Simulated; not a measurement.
# Ir15Ti5, PBE: a self-consistent calculation at fixed positions

Program: an electronic-structure code (development build), plane waves with its own PAW datasets. The cell is a slab in vacuum. It was generated, and needn't be a real material.

## Input

Lengths are in Å, energies in eV and positions fractional. Keys for the starting density, mixing and convergence are left out.

```yaml
crystal:
  lattice:
    - [3.804166, 0.0, 0.0]
    - [-0.007853, -3.724536, 0.0]
    - [0.0, 0.0, 31.580026]
  atoms:
    - { symbol: Ir, position: [0.487918, 0.003101, 0.089546] }
    - { symbol: Ir, position: [0.513494, 0.008439, 0.208117] }
    - { symbol: Ir, position: [0.539181, 0.025552, 0.328437] }
    - { symbol: Ir, position: [0.549502, 0.024381, 0.447146] }
    - { symbol: Ir, position: [0.536282, 0.033964, 0.568089] }
    - { symbol: Ir, position: [0.008549, 0.509919, 0.089818] }
    - { symbol: Ir, position: [0.022829, 0.512847, 0.210218] }
    - { symbol: Ir, position: [0.017373, 0.498951, 0.327755] }
    - { symbol: Ir, position: [0.025129, 0.538984, 0.449094] }
    - { symbol: Ir, position: [0.038619, 0.521741, 0.569094] }
    - { symbol: Ir, position: [0.514762, 0.479975, 0.029958] }
    - { symbol: Ir, position: [0.510158, 0.502754, 0.147486] }
    - { symbol: Ir, position: [0.500261, 0.500572, 0.268941] }
    - { symbol: Ir, position: [0.515551, 0.523953, 0.386525] }
    - { symbol: Ir, position: [0.542779, 0.543448, 0.508937] }
    - { symbol: Ti, position: [0.002603, 0.002799, 0.030376] }
    - { symbol: Ti, position: [0.019072, 0.004677, 0.149489] }
    - { symbol: Ti, position: [0.008174, 0.020877, 0.269034] }
    - { symbol: Ti, position: [0.023249, 0.034132, 0.387245] }
    - { symbol: Ti, position: [0.035206, 0.022138, 0.505626] }
kpoints:
  mp_grid: { grid: [5, 5, 1], shift: [0.0, 0.5, 0.0] }
magnetization:
  spin_polarized: false
scf:
  occupations: { method: fermi_dirac }
  lower_state_search: "off"
hamiltonian:
  pseudopotentials: { kind: paw }
  xc: pbe
basis:
  ecutwfc: 420
```

## Result

- Free energy: -191534.8490 eV per cell, -9576.7425 eV per atom (its zero depends on the PAW datasets)
- Energy extrapolated to zero smearing: -191534.6066 eV per cell
- Valence electrons: 315
- k-points at the start of the run: 13
- Spin: not polarised

Electrons near each atom are the smooth valence density's integral over a sphere (radii in Å: Ir 1.40, Ti 1.40). The spheres may overlap, only waves up to 11 Å⁻¹ are summed, and the values aren't ionic charges.

| Atom | Electrons |
|---|---|
| Ir 1 | 16.47 |
| Ir 2 | 16.40 |
| Ir 3 | 16.50 |
| Ir 4 | 16.41 |
| Ir 5 | 16.04 |
| Ir 6 | 16.45 |
| Ir 7 | 16.40 |
| Ir 8 | 16.49 |
| Ir 9 | 16.41 |
| Ir 10 | 16.01 |
| Ir 11 | 16.09 |
| Ir 12 | 16.42 |
| Ir 13 | 16.45 |
| Ir 14 | 16.41 |
| Ir 15 | 16.36 |
| Ti 16 | 11.14 |
| Ti 17 | 11.56 |
| Ti 18 | 11.60 |
| Ti 19 | 11.56 |
| Ti 20 | 11.53 |

Long-wave Fourier components of the smooth valence density, as the integral over the cell of the density times exp(-iG·r), in electrons:

| h k l | d, Å | Re | Im |
|---|---|---|---|
| 0 0 1 | 31.580 | -50.1 | -152 |
| 0 0 2 | 15.790 | 37.9 | -29.4 |
| 0 0 3 | 10.527 | -26.8 | -19.2 |
| 0 0 4 | 7.895 | 9.45 | -40.1 |
| 0 0 5 | 6.316 | -2.69 | 0.09 |
| 0 0 6 | 5.263 | -12.1 | -23.9 |
| 0 0 7 | 4.511 | 8.52 | -11.8 |
| 0 0 8 | 3.947 | -20.0 | 5.69 |
| 1 0 0 | 3.804 | -16.3 | 2.50 |
| 1 0 1 | 3.777 | -0.13 | 4.14 |
| 1 0 -1 | 3.777 | -0.07 | -12.4 |
| 0 1 0 | 3.724 | -16.5 | -1.79 |
| 0 1 1 | 3.699 | -1.44 | 5.99 |
| 0 1 -1 | 3.699 | 2.68 | -10.5 |

This state isn't known to be the ground state.
